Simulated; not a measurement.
# Al9Mo2In, PBE: a self-consistent calculation at fixed positions

Program: an electronic-structure code (development build), plane waves with its own PAW datasets. The cell is a crystal's, with a point defect. It was generated, and needn't be a real material.

## Input

Lengths are in Å, energies in eV and positions fractional. Keys for the starting density, mixing and convergence are left out.

```yaml
crystal:
  lattice:
    - [4.867921, -0.028967, 0.002173]
    - [-2.459047, 4.303894, -0.016582]
    - [0.00392, -0.032273, 9.309938]
  atoms:
    - { symbol: Al, position: [0.338282, 0.349639, 0.249872] }
    - { symbol: Al, position: [0.029678, 0.359225, 0.754451] }
    - { symbol: Al, position: [0.658699, 0.02046, 0.257658] }
    - { symbol: Al, position: [0.650598, 0.649865, 0.741665] }
    - { symbol: Al, position: [0.992962, 0.640102, 0.247178] }
    - { symbol: Al, position: [0.333426, 0.993292, 0.748338] }
    - { symbol: Al, position: [0.996859, 0.991971, 0.99114] }
    - { symbol: Al, position: [0.013401, 0.009944, 0.496916] }
    - { symbol: Mo, position: [0.336086, 0.662391, 0.501688] }
    - { symbol: Mo, position: [0.684716, 0.35096, 0.999624] }
    - { symbol: In, position: [0.356845, 0.687581, 0.998287] }
    - { symbol: Al, position: [0.659881, 0.329455, 0.50837] }
kpoints:
  mp_grid: { grid: [4, 4, 2], shift: [0.0, 0.0, 0.5] }
magnetization:
  spin_polarized: false
scf:
  occupations: { method: fermi_dirac }
  lower_state_search: "off"
hamiltonian:
  pseudopotentials: { kind: paw }
  xc: pbe
basis:
  ecutwfc: 420
```

## Result

- Free energy: -20348.3950 eV per cell, -1695.6996 eV per atom (its zero depends on the PAW datasets)
- Energy extrapolated to zero smearing: -20348.3615 eV per cell
- Valence electrons: 68
- k-points at the start of the run: 16
- Spin: not polarised

Electrons near each atom are the smooth valence density's integral over a sphere (radii in Å: Al 1.40, Mo 1.40, In 1.40). The spheres may overlap, only waves up to 11 Å⁻¹ are summed, and the values aren't ionic charges.

| Atom | Electrons |
|---|---|
| Al 1 | 2.20 |
| Al 2 | 2.25 |
| Al 3 | 2.20 |
| Al 4 | 2.27 |
| Al 5 | 2.23 |
| Al 6 | 2.23 |
| Al 7 | 2.20 |
| Al 8 | 2.16 |
| Mo 9 | 12.65 |
| Mo 10 | 12.69 |
| In 11 | 11.84 |
| Al 12 | 2.25 |

Long-wave Fourier components of the smooth valence density, as its integral over the cell times exp(-iG·r), in electrons:

| h k l | d, Å | Re | Im |
|---|---|---|---|
| 0 0 1 | 9.310 | 9.42 | 0.53 |
| 0 0 2 | 4.655 | 27.2 | 0.09 |
| 0 1 0 | 4.289 | -13.8 | 8.08 |
| 1 -1 0 | 4.255 | -12.9 | 7.49 |
| 1 0 0 | 4.212 | -13.6 | -6.12 |
| 0 1 -1 | 3.906 | -3.31 | -6.50 |
| 0 1 1 | 3.885 | -4.11 | -6.64 |
| 1 -1 1 | 3.876 | -4.45 | -7.87 |
| 1 -1 -1 | 3.864 | -4.24 | -8.20 |
| 1 0 -1 | 3.842 | -4.21 | 9.23 |
| 1 0 1 | 3.834 | -3.40 | 8.89 |
| 0 1 -2 | 3.165 | -11.0 | 6.97 |
| 1 -1 2 | 3.147 | -10.7 | 6.46 |
| 0 1 2 | 3.143 | -10.8 | 7.41 |

This state isn't known to be the ground state.
